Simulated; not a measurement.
# Sr6P7, r2SCAN: a self-consistent calculation at fixed positions

Program: an electronic-structure code (development build), plane waves with its own PAW datasets. The cell is a crystal's, with a point defect. It was generated, and needn't be a real material.

## Input

Lengths are in Å, energies in eV and positions fractional. Keys for the starting density, mixing and convergence are left out.

```yaml
crystal:
  lattice:
    - [-7.245999, 0.008836, 2.969879]
    - [-0.010137, 0.018397, 5.914933]
    - [-0.004628, 8.792316, 2.984834]
  atoms:
    - { symbol: Sr, position: [0.003311, 0.259396, 0.001022] }
    - { symbol: Sr, position: [0.497521, 0.509803, 0.496331] }
    - { symbol: P, position: [0.83829, 0.839411, 0.006187] }
    - { symbol: P, position: [0.164318, 0.677878, 0.995691] }
    - { symbol: P, position: [0.667673, 0.927484, 0.49735] }
    - { symbol: P, position: [0.336013, 0.069106, 0.513707] }
    - { symbol: Sr, position: [0.507772, 0.159981, 0.163971] }
    - { symbol: Sr, position: [0.487938, 0.842688, 0.835721] }
    - { symbol: Sr, position: [0.989607, 0.914996, 0.667975] }
    - { symbol: Sr, position: [0.011766, 0.569593, 0.330224] }
    - { symbol: P, position: [0.317242, 0.43159, 0.842281] }
    - { symbol: P, position: [0.189876, 0.987774, 0.344726] }
    - { symbol: P, position: [0.805933, 0.530899, 0.656376] }
kpoints:
  mp_grid: { grid: [3, 4, 2], shift: [0.5, 0.0, 0.5] }
magnetization:
  spin_polarized: false
scf:
  occupations: { method: fermi_dirac }
  lower_state_search: "off"
hamiltonian:
  pseudopotentials: { kind: paw }
  xc: r2scan
basis:
  ecutwfc: 500
```

## Result

- Free energy: -26658.4946 eV per cell, -2050.6534 eV per atom (its zero depends on the PAW datasets)
- Energy extrapolated to zero smearing: -26658.4094 eV per cell
- Valence electrons: 95
- k-points at the start of the run: 12
- Spin: not polarised

Electrons near each atom are the smooth valence density's integral over a sphere (radii in Å: Sr 1.40, P 1.39). The spheres may overlap, only waves up to 11 Å⁻¹ are summed, and the values aren't ionic charges.

| Atom | Electrons |
|---|---|
| Sr 1 | 8.02 |
| Sr 2 | 8.05 |
| P 3 | 4.46 |
| P 4 | 4.61 |
| P 5 | 4.59 |
| P 6 | 4.56 |
| Sr 7 | 8.01 |
| Sr 8 | 8.03 |
| Sr 9 | 8.03 |
| Sr 10 | 8.02 |
| P 11 | 4.52 |
| P 12 | 4.51 |
| P 13 | 4.53 |

Long-wave Fourier components of the smooth valence density, as its integral over the cell times exp(-iG·r), in electrons:

| h k l | d, Å | Re | Im |
|---|---|---|---|
| 0 0 1 | 8.783 | -2.08 | 3.85 |
| 1 0 0 | 7.241 | 1.51 | -4.51 |
| 1 0 -1 | 5.587 | 8.04 | -0.54 |
| 1 0 1 | 5.587 | 2.70 | -3.58 |
| 1 1 1 | 5.242 | 2.46 | 9.06 |
| 0 1 1 | 5.231 | -6.97 | -3.54 |
| 1 1 0 | 5.225 | -6.83 | 3.67 |
| 0 1 0 | 5.213 | 3.48 | 5.87 |
| 0 0 2 | 4.391 | 8.91 | 2.57 |
| 1 1 2 | 4.013 | 11.3 | -9.13 |
| 0 1 2 | 4.008 | -10.1 | -10.4 |
| 1 1 -1 | 3.991 | -11.0 | -6.16 |
| 0 1 -1 | 3.985 | 11.3 | -7.93 |
| 1 0 -2 | 3.755 | -8.77 | 2.23 |

This state isn't known to be the ground state.
